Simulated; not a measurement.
# B2Os3Lu, PBE: a self-consistent calculation at fixed positions

Program: an electronic-structure code (development build), plane waves with its own PAW datasets. The cell is strained, with displaced atoms. It was generated, and needn't be a real material.

## Input

Lengths are in Å, energies in eV and positions fractional. Keys for the starting density, mixing and convergence are left out.

```yaml
crystal:
  lattice:
    - [5.573418, -0.084381, 0.052183]
    - [-2.859785, 4.834479, -0.068653]
    - [0.02931, -0.027605, 3.065494]
  atoms:
    - { symbol: B, position: [0.33595, 0.669263, 0.015255] }
    - { symbol: B, position: [0.660954, 0.315736, 0.010104] }
    - { symbol: Os, position: [0.488618, 0.00829, 0.511695] }
    - { symbol: Os, position: [0.49178, 0.496747, 0.502732] }
    - { symbol: Os, position: [0.01066, 0.506091, 0.509439] }
    - { symbol: Lu, position: [0.009461, 0.012565, 0.0103] }
kpoints:
  mp_grid: { grid: [4, 4, 6], shift: [0.0, 0.5, 0.0] }
magnetization:
  spin_polarized: false
scf:
  occupations: { method: fermi_dirac, width: 0.036 }
  lower_state_search: "off"
hamiltonian:
  pseudopotentials: { kind: paw }
  xc: pbe
basis:
  ecutwfc: 420
```

## Result

- Free energy: -49199.5773 eV per cell, -8199.9296 eV per atom (its zero depends on the PAW datasets)
- Energy extrapolated to zero smearing: -49199.5708 eV per cell
- Valence electrons: 79
- k-points at the start of the run: 48
- Spin: not polarised

Electrons near each atom are the smooth valence density's integral over a sphere (radii in Å: B 1.15, Os 1.40, Lu 1.40). The spheres may overlap, only waves up to 11 Å⁻¹ are summed, and the values aren't ionic charges.

| Atom | Electrons |
|---|---|
| B 1 | 3.28 |
| B 2 | 3.25 |
| Os 3 | 15.22 |
| Os 4 | 15.07 |
| Os 5 | 15.14 |
| Lu 6 | 22.92 |

Long-wave Fourier components of the smooth valence density, as its integral over the cell times exp(-iG·r), in electrons:

| h k l | d, Å | Re | Im |
|---|---|---|---|
| 1 -1 0 | 4.880 | 6.19 | -0.30 |
| 0 1 0 | 4.790 | 6.42 | -2.20 |
| 1 0 0 | 4.754 | 6.14 | -3.69 |
| 0 0 1 | 3.065 | -7.56 | 0.03 |
| 1 -2 0 | 2.807 | 10.4 | -0.12 |
| 2 -1 0 | 2.785 | 10.2 | 1.00 |
| 1 1 0 | 2.735 | 10.0 | -0.77 |
| 1 -1 1 | 2.625 | 22.4 | -0.98 |
| 0 1 -1 | 2.602 | 22.4 | -0.07 |
| 1 0 1 | 2.584 | 22.0 | -0.62 |
| 1 0 -1 | 2.567 | 21.9 | 1.67 |
| 1 -1 -1 | 2.567 | 21.7 | 2.61 |
| 0 1 1 | 2.561 | 22.0 | -1.93 |
| 2 -2 0 | 2.440 | 35.0 | 2.40 |

This state isn't known to be the ground state.
